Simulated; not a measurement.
# Os4Se8, r2SCAN: a self-consistent calculation at fixed positions

Program: an electronic-structure code (development build), plane waves with its own PAW datasets. The cell matches entry 5910034 of the Crystallography Open Database, at 1.021 times its volume per atom.

## Input

Lengths are in Å, energies in eV and positions fractional. Keys for the starting density, mixing and convergence are left out.

```yaml
crystal:
  lattice:
    - [5.971763, 0.0, 0.0]
    - [0.0, 5.971763, 0.0]
    - [0.0, 0.0, 5.971763]
  atoms:
    - { symbol: Os, position: [0.0, 0.0, 0.0] }
    - { symbol: Os, position: [0.5, 0.0, 0.5] }
    - { symbol: Os, position: [0.5, 0.5, 0.0] }
    - { symbol: Os, position: [0.0, 0.5, 0.5] }
    - { symbol: Se, position: [0.384, 0.384, 0.384] }
    - { symbol: Se, position: [0.116, 0.616, 0.884] }
    - { symbol: Se, position: [0.884, 0.116, 0.616] }
    - { symbol: Se, position: [0.616, 0.884, 0.116] }
    - { symbol: Se, position: [0.616, 0.616, 0.616] }
    - { symbol: Se, position: [0.884, 0.384, 0.116] }
    - { symbol: Se, position: [0.116, 0.884, 0.384] }
    - { symbol: Se, position: [0.384, 0.116, 0.884] }
kpoints:
  mp_grid: { grid: [3, 3, 3], shift: [0.5, 0.5, 0.5] }
magnetization:
  spin_polarized: false
scf:
  occupations: { method: fermi_dirac }
  lower_state_search: "off"
hamiltonian:
  pseudopotentials: { kind: paw }
  xc: r2scan
basis:
  ecutwfc: 500
```

## Result

- Free energy: -89418.5668 eV per cell, -7451.5472 eV per atom (its zero depends on the PAW datasets)
- Energy extrapolated to zero smearing: -89418.5663 eV per cell
- Valence electrons: 192
- k-points at the start of the run: 4
- Spin: not polarised

Electrons near each atom are the smooth valence density's integral over a sphere (radii in Å: Os 1.40, Se 1.40). The spheres may overlap, only waves up to 11 Å⁻¹ are summed, and the values aren't ionic charges.

| Atom | Electrons |
|---|---|
| Os 1 | 15.10 |
| Os 2 | 15.10 |
| Os 3 | 15.10 |
| Os 4 | 15.10 |
| Se 5 | 15.33 |
| Se 6 | 15.33 |
| Se 7 | 15.33 |
| Se 8 | 15.33 |
| Se 9 | 15.33 |
| Se 10 | 15.33 |
| Se 11 | 15.33 |
| Se 12 | 15.33 |

Long-wave Fourier components of the smooth valence density, as the integral over the cell of the density times exp(-iG·r), in electrons:

| h k l | d, Å | Re | Im |
|---|---|---|---|
| 1 1 1 | 3.448 | 2.57 | 0.00 |
| 1 1 -1 | 3.448 | 2.57 | 0.00 |
| 1 -1 1 | 3.448 | 2.57 | 0.00 |
| 1 -1 -1 | 3.448 | 2.57 | 0.00 |
| 0 0 2 | 2.986 | 46.1 | 0.00 |
| 0 2 0 | 2.986 | 46.1 | 0.00 |
| 2 0 0 | 2.986 | 46.1 | 0.00 |
| 0 2 1 | 2.671 | 52.8 | 0.00 |
| 0 2 -1 | 2.671 | -52.8 | 0.00 |
| 1 0 2 | 2.671 | 52.8 | 0.00 |
| 1 0 -2 | 2.671 | -52.8 | 0.00 |
| 2 1 0 | 2.671 | 52.8 | 0.00 |
| 2 -1 0 | 2.671 | -52.8 | 0.00 |
| 1 1 2 | 2.438 | -36.9 | 0.00 |

This state isn't known to be the ground state.
